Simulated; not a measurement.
# As2O2Br2, PBE: a self-consistent calculation at fixed positions

Program: an electronic-structure code (development build), plane waves with its own PAW datasets. The cell is a known structure type with other elements put in, at an estimated volume. It was generated, and needn't be a real material.

## Input

Lengths are in Å, energies in eV and positions fractional. Keys for the starting density, mixing and convergence are left out.

```yaml
crystal:
  lattice:
    - [3.627543, 0.0, 0.0]
    - [0.0, 3.235134, 0.0]
    - [0.0, 0.0, 7.748734]
  atoms:
    - { symbol: As, position: [0.0, 0.5, 0.113] }
    - { symbol: As, position: [0.5, 0.0, 0.887] }
    - { symbol: O, position: [0.0, 0.0, 0.98] }
    - { symbol: O, position: [0.5, 0.5, 0.02] }
    - { symbol: Br, position: [0.0, 0.0, 0.336] }
    - { symbol: Br, position: [0.5, 0.5, 0.664] }
kpoints:
  mp_grid: { grid: [5, 6, 3], shift: [0.0, 0.0, 0.0] }
magnetization:
  spin_polarized: false
scf:
  occupations: { method: fermi_dirac }
  lower_state_search: "off"
hamiltonian:
  pseudopotentials: { kind: paw }
  xc: pbe
basis:
  ecutwfc: 420
```

## Result

- Free energy: -16406.7975 eV per cell, -2734.4663 eV per atom (its zero depends on the PAW datasets)
- Energy extrapolated to zero smearing: -16406.7970 eV per cell
- Valence electrons: 56
- k-points at the start of the run: 24
- Spin: not polarised

Electrons near each atom are the smooth valence density's integral over a sphere (radii in Å: As 1.40, O 0.95, Br 1.40). The spheres may overlap, only waves up to 11 Å⁻¹ are summed, and the values aren't ionic charges.

| Atom | Electrons |
|---|---|
| As 1 | 15.10 |
| As 2 | 15.10 |
| O 3 | 5.94 |
| O 4 | 5.94 |
| Br 5 | 6.34 |
| Br 6 | 6.34 |

Long-wave Fourier components of the smooth valence density, as its integral over the cell times exp(-iG·r), in electrons:

| h k l | d, Å | Re | Im |
|---|---|---|---|
| 0 0 1 | 7.749 | 26.0 | 0.00 |
| 0 0 2 | 3.874 | 9.16 | 0.00 |
| 1 0 1 | 3.285 | 0.00 | -18.3 |
| 1 0 -1 | 3.285 | 0.00 | 18.3 |
| 0 1 1 | 2.985 | 0.00 | 9.14 |
| 0 1 -1 | 2.985 | 0.00 | -9.14 |
| 1 0 2 | 2.648 | 0.00 | -12.3 |
| 1 0 -2 | 2.648 | 0.00 | 12.3 |
| 0 0 3 | 2.583 | 1.97 | 0.00 |
| 0 1 2 | 2.483 | 0.00 | 22.5 |
| 0 1 -2 | 2.483 | 0.00 | -22.5 |
| 1 1 0 | 2.414 | -6.12 | 0.00 |
| 1 -1 0 | 2.414 | -6.12 | 0.00 |
| 1 1 1 | 2.305 | -6.73 | 0.00 |

This state isn't known to be the ground state.
